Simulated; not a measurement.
# Ti2F6Tl2, r2SCAN +U: a self-consistent calculation at fixed positions

Program: an electronic-structure code (development build), plane waves with its own PAW datasets. The cell is a known structure type with other elements put in, at an estimated volume. It was generated, and needn't be a real material.

## Input

Lengths are in Å, energies in eV and positions fractional. Keys for the starting density, mixing and convergence are left out.

```yaml
crystal:
  lattice:
    - [0.0, 4.41993211, 4.41993211]
    - [4.41993211, 0.0, 4.41993211]
    - [4.41993211, 4.41993211, 0.0]
  atoms:
    - { symbol: Ti, position: [0.0, 0.0, 0.0], spin: 1.0 }
    - { symbol: Ti, position: [0.5, 0.5, 0.5], spin: -1.0 }
    - { symbol: F, position: [0.75, 0.25, 0.25] }
    - { symbol: F, position: [0.25, 0.75, 0.75] }
    - { symbol: F, position: [0.25, 0.75, 0.25] }
    - { symbol: F, position: [0.75, 0.25, 0.75] }
    - { symbol: F, position: [0.25, 0.25, 0.75] }
    - { symbol: F, position: [0.75, 0.75, 0.25] }
    - { symbol: Tl, position: [0.25, 0.25, 0.25] }
    - { symbol: Tl, position: [0.75, 0.75, 0.75] }
kpoints:
  mp_grid: { grid: [4, 4, 4], shift: [0.0, 0.0, 0.0] }
magnetization:
  spin_polarized: true
scf:
  occupations: { method: gaussian, width: 0.0479 }
hamiltonian:
  pseudopotentials: { kind: paw }
  xc: r2scan
  hubbard:
    sites: [{ species: Ti, l: d, u_eff: 2.84 }]
    projectors: all-electron-ortho-atomic
basis:
  ecutwfc: 500
```

## Result

- Free energy: -32792.0102 eV per cell, -3279.2010 eV per atom (its zero depends on the PAW datasets)
- Energy extrapolated to zero smearing: -32792.0102 eV per cell
- Valence electrons: 92
- k-points at the start of the run: 36 (the crystal's symmetry wasn't imposed)
- Spin: collinear
- Total spin moment of the cell: about 0.0 μB

Electrons near each atom are the smooth valence density's integral over a sphere (radii in Å: Ti 1.40, F 0.96, Tl 1.40). The spheres may overlap, only waves up to 11 Å⁻¹ are summed, and the values aren't ionic charges. The spin moments are the program's own, from other spheres that don't overlap.

| Atom | Electrons | Spin moment, μB |
|---|---|---|
| Ti 1 | 10.68 | 1.47 |
| Ti 2 | 10.68 | -1.47 |
| F 3 | 6.72 | 0.00 |
| F 4 | 6.72 | 0.00 |
| F 5 | 6.72 | 0.00 |
| F 6 | 6.72 | 0.00 |
| F 7 | 6.72 | 0.00 |
| F 8 | 6.72 | 0.00 |
| Tl 9 | 11.09 | 0.00 |
| Tl 10 | 11.09 | 0.00 |

Long-wave Fourier components of the smooth valence density, as its integral over the cell times exp(-iG·r), in electrons:

| h k l | d, Å | Re | Im |
|---|---|---|---|
| 1 0 0 | 5.104 | -0.03 | 0.00 |
| 1 1 1 | 5.104 | 0.03 | 0.00 |
| 0 1 1 | 4.420 | 12.3 | 0.00 |
| 1 0 1 | 4.420 | 12.3 | 0.00 |
| 1 1 0 | 4.420 | 12.3 | 0.00 |
| 0 1 -1 | 3.125 | 18.1 | 0.00 |
| 1 0 -1 | 3.125 | 18.2 | 0.00 |
| 1 1 2 | 3.125 | 18.2 | 0.00 |
| 1 2 1 | 3.125 | 18.2 | 0.00 |
| 1 -1 0 | 3.125 | 18.2 | 0.00 |
| 2 1 1 | 3.125 | 18.3 | 0.00 |
| 1 0 2 | 2.665 | 0.07 | 0.00 |
| 1 1 -1 | 2.665 | -0.07 | 0.00 |
| 1 2 0 | 2.665 | 0.07 | 0.00 |

This state isn't known to be the ground state.
